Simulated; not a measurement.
# Cd2V4O8, a composed functional: a self-consistent calculation at fixed positions

Program: an electronic-structure code (development build), plane waves with its own PAW datasets. The cell matches entry 9012330 of the Crystallography Open Database, at 1.023 times its volume per atom.

## Input

Lengths are in Å, energies in eV and positions fractional. Keys for the starting density, mixing and convergence are left out.

```yaml
crystal:
  lattice:
    - [0.0, 4.38116175, 4.38116175]
    - [4.38116175, 0.0, 4.38116175]
    - [4.38116175, 4.38116175, 0.0]
  atoms:
    - { symbol: Cd, position: [0.0, 0.0, 0.0] }
    - { symbol: Cd, position: [0.25, 0.25, 0.25] }
    - { symbol: V, position: [0.625, 0.625, 0.625] }
    - { symbol: V, position: [0.125, 0.625, 0.625] }
    - { symbol: V, position: [0.625, 0.625, 0.125] }
    - { symbol: V, position: [0.625, 0.125, 0.625] }
    - { symbol: O, position: [0.394, 0.394, 0.394] }
    - { symbol: O, position: [0.432, 0.856, 0.856] }
    - { symbol: O, position: [0.394, 0.394, 0.818] }
    - { symbol: O, position: [0.856, 0.432, 0.856] }
    - { symbol: O, position: [0.818, 0.394, 0.394] }
    - { symbol: O, position: [0.856, 0.856, 0.856] }
    - { symbol: O, position: [0.394, 0.818, 0.394] }
    - { symbol: O, position: [0.856, 0.856, 0.432] }
kpoints:
  mp_grid: { grid: [4, 4, 4], shift: [0.0, 0.0, 0.0] }
magnetization:
  spin_polarized: false
scf:
  occupations: { method: fermi_dirac }
  lower_state_search: "off"
hamiltonian:
  pseudopotentials: { kind: paw }
  xc: { exchange: { rpbe: 0.39, slater: 0.61 }, correlation: lyp }
basis:
  ecutwfc: 420
```

## Result

- Free energy: -32208.0954 eV per cell, -2300.5782 eV per atom (its zero depends on the PAW datasets)
- Energy extrapolated to zero smearing: -32207.7794 eV per cell
- Valence electrons: 140
- k-points at the start of the run: 8
- Spin: not polarised

Electrons near each atom are the smooth valence density's integral over a sphere (radii in Å: Cd 1.40, V 1.40, O 0.95). The spheres may overlap, only waves up to 11 Å⁻¹ are summed, and the values aren't ionic charges.

| Atom | Electrons |
|---|---|
| Cd 1 | 18.82 |
| Cd 2 | 18.82 |
| V 3 | 12.70 |
| V 4 | 12.70 |
| V 5 | 12.70 |
| V 6 | 12.70 |
| O 7 | 5.68 |
| O 8 | 5.68 |
| O 9 | 5.68 |
| O 10 | 5.68 |
| O 11 | 5.68 |
| O 12 | 5.68 |
| O 13 | 5.68 |
| O 14 | 5.68 |

Long-wave Fourier components of the smooth valence density, as its integral over the cell times exp(-iG·r), in electrons:

| h k l | d, Å | Re | Im |
|---|---|---|---|
| 0 0 1 | 5.059 | -3.63 | 3.63 |
| 0 1 0 | 5.059 | -3.63 | 3.63 |
| 1 0 0 | 5.059 | -3.63 | 3.63 |
| 1 1 1 | 5.059 | -3.63 | -3.63 |
| 0 1 -1 | 3.098 | 29.4 | 0.00 |
| 1 0 -1 | 3.098 | 29.4 | 0.00 |
| 1 1 2 | 3.098 | 29.4 | 0.00 |
| 1 2 1 | 3.098 | 29.4 | 0.00 |
| 1 -1 0 | 3.098 | 29.4 | 0.00 |
| 2 1 1 | 3.098 | 29.4 | 0.00 |
| 0 1 2 | 2.642 | 21.4 | 21.4 |
| 0 2 1 | 2.642 | 21.4 | 21.4 |
| 1 0 2 | 2.642 | 21.4 | 21.4 |
| 1 1 -1 | 2.642 | 21.4 | -21.4 |

This state isn't known to be the ground state.
